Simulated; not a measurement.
# NiF6Pt, PBEsol: a self-consistent calculation at fixed positions

Program: an electronic-structure code (development build), plane waves with its own PAW datasets. The cell matches entry 1536617 of the Crystallography Open Database, at 1.041 times its volume per atom.

## Input

Lengths are in Å, energies in eV and positions fractional. Keys for the starting density, mixing and convergence are left out.

```yaml
crystal:
  lattice:
    - [4.99712, 0.0, 0.0]
    - [-2.49856, 4.327638, 0.0]
    - [-2.49856, 1.442546, 4.622083]
  atoms:
    - { symbol: Ni, position: [0.5, 0.5, 0.5] }
    - { symbol: F, position: [0.242, 0.118, 0.751] }
    - { symbol: F, position: [0.882, 0.373, 0.751] }
    - { symbol: F, position: [0.627, 0.758, 0.751] }
    - { symbol: F, position: [0.758, 0.882, 0.249] }
    - { symbol: F, position: [0.118, 0.627, 0.249] }
    - { symbol: F, position: [0.373, 0.242, 0.249] }
    - { symbol: Pt, position: [0.0, 0.0, 0.0] }
kpoints:
  mp_grid: { grid: [4, 4, 4], shift: [0.0, 0.0, 0.0] }
magnetization:
  spin_polarized: false
scf:
  occupations: { method: fermi_dirac, width: 0.0421 }
  lower_state_search: "off"
hamiltonian:
  pseudopotentials: { kind: paw }
  xc: pbesol
basis:
  ecutwfc: 420
```

## Result

- Free energy: -22985.4708 eV per cell, -2873.1838 eV per atom (its zero depends on the PAW datasets)
- Energy extrapolated to zero smearing: -22985.4262 eV per cell
- Valence electrons: 78
- k-points at the start of the run: 14
- Spin: not polarised

Electrons near each atom are the smooth valence density's integral over a sphere (radii in Å: Ni 1.38, F 0.96, Pt 1.40). The spheres may overlap, only waves up to 11 Å⁻¹ are summed, and the values aren't ionic charges.

| Atom | Electrons |
|---|---|
| Ni 1 | 17.73 |
| F 2 | 6.72 |
| F 3 | 6.72 |
| F 4 | 6.72 |
| F 5 | 6.72 |
| F 6 | 6.72 |
| F 7 | 6.72 |
| Pt 8 | 17.73 |

Long-wave Fourier components of the smooth valence density, as its integral over the cell times exp(-iG·r), in electrons:

| h k l | d, Å | Re | Im |
|---|---|---|---|
| 0 0 1 | 4.622 | -1.34 | 0.00 |
| 0 1 0 | 4.131 | -0.77 | 0.00 |
| 1 0 0 | 4.131 | -0.77 | 0.00 |
| 1 -1 -1 | 4.131 | -0.77 | 0.00 |
| 0 1 1 | 3.671 | 31.4 | 0.00 |
| 1 0 -1 | 3.671 | 31.4 | 0.00 |
| 1 -1 0 | 3.671 | 31.4 | 0.00 |
| 0 1 -1 | 2.706 | 18.3 | 0.00 |
| 1 0 1 | 2.706 | 18.3 | 0.00 |
| 1 -1 -2 | 2.706 | 18.3 | 0.00 |
| 1 1 0 | 2.499 | 7.35 | 0.00 |
| 1 -2 -1 | 2.499 | 7.35 | 0.00 |
| 2 -1 -1 | 2.499 | 7.35 | 0.00 |
| 0 1 2 | 2.335 | -4.40 | 0.00 |

This state isn't known to be the ground state.
